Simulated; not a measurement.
# S4Ge2Mo4, a composed functional: a self-consistent calculation at fixed positions

Program: an electronic-structure code (development build), plane waves with its own PAW datasets. The cell is a crystal's, with a point defect. It was generated, and needn't be a real material.

## Input

Lengths are in Å, energies in eV and positions fractional. Keys for the starting density, mixing and convergence are left out.

```yaml
crystal:
  lattice:
    - [6.308312, -0.006908, 0.058987]
    - [-0.003377, 2.975192, -0.090779]
    - [-2.3324, -0.254579, 8.75856]
  atoms:
    - { symbol: S, position: [0.274273, 0.268031, 0.993113] }
    - { symbol: S, position: [0.721198, 0.743547, 0.008277] }
    - { symbol: Ge, position: [0.672936, 0.236414, 0.476104] }
    - { symbol: Mo, position: [0.326716, 0.757952, 0.520735] }
    - { symbol: Mo, position: [0.991132, 0.249974, 0.340774] }
    - { symbol: Ge, position: [0.998938, 0.751204, 0.661384] }
    - { symbol: S, position: [0.532543, 0.251575, 0.692472] }
    - { symbol: S, position: [0.471082, 0.751745, 0.315201] }
    - { symbol: Mo, position: [0.903536, 0.261769, 0.882543] }
    - { symbol: Mo, position: [0.104508, 0.758076, 0.117498] }
kpoints:
  mp_grid: { grid: [3, 6, 2], shift: [0.0, 0.5, 0.0] }
magnetization:
  spin_polarized: false
scf:
  occupations: { method: methfessel_paxton, width: 0.0241 }
  lower_state_search: "off"
hamiltonian:
  pseudopotentials: { kind: paw }
  xc: { exchange: { b88: 0.63, rpbe: 0.37 }, correlation: lda }
basis:
  ecutwfc: 420
```

## Result

- Free energy: -32423.0146 eV per cell, -3242.3015 eV per atom (its zero depends on the PAW datasets)
- Energy extrapolated to zero smearing: -32423.0145 eV per cell
- Valence electrons: 108
- k-points at the start of the run: 18
- Spin: not polarised

Electrons near each atom are the smooth valence density's integral over a sphere (radii in Å: S 1.32, Ge 1.40, Mo 1.40). The spheres may overlap, only waves up to 11 Å⁻¹ are summed, and the values aren't ionic charges.

| Atom | Electrons |
|---|---|
| S 1 | 5.76 |
| S 2 | 5.64 |
| Ge 3 | 13.56 |
| Mo 4 | 13.17 |
| Mo 5 | 12.68 |
| Ge 6 | 13.02 |
| S 7 | 5.74 |
| S 8 | 5.81 |
| Mo 9 | 13.21 |
| Mo 10 | 13.25 |

Long-wave Fourier components of the smooth valence density, as its integral over the cell times exp(-iG·r), in electrons:

| h k l | d, Å | Re | Im |
|---|---|---|---|
| 0 0 1 | 8.768 | -13.9 | 0.11 |
| 1 0 0 | 6.110 | 21.2 | 0.78 |
| 1 0 -1 | 5.725 | 21.1 | -2.30 |
| 1 0 1 | 4.514 | 6.30 | -0.19 |
| 0 0 2 | 4.384 | 16.0 | 0.09 |
| 1 0 -2 | 4.074 | 2.73 | 1.78 |
| 1 0 2 | 3.204 | -24.8 | -0.78 |
| 2 0 -1 | 3.138 | 7.01 | -1.75 |
| 2 0 0 | 3.055 | 12.4 | -1.12 |
| 0 1 0 | 2.971 | 0.72 | 0.20 |
| 1 0 -3 | 2.936 | 11.3 | -1.71 |
| 0 0 3 | 2.923 | 2.10 | -1.86 |
| 0 1 -1 | 2.867 | 0.14 | 1.52 |
| 2 0 -2 | 2.863 | -11.7 | -0.50 |

This state isn't known to be the ground state.
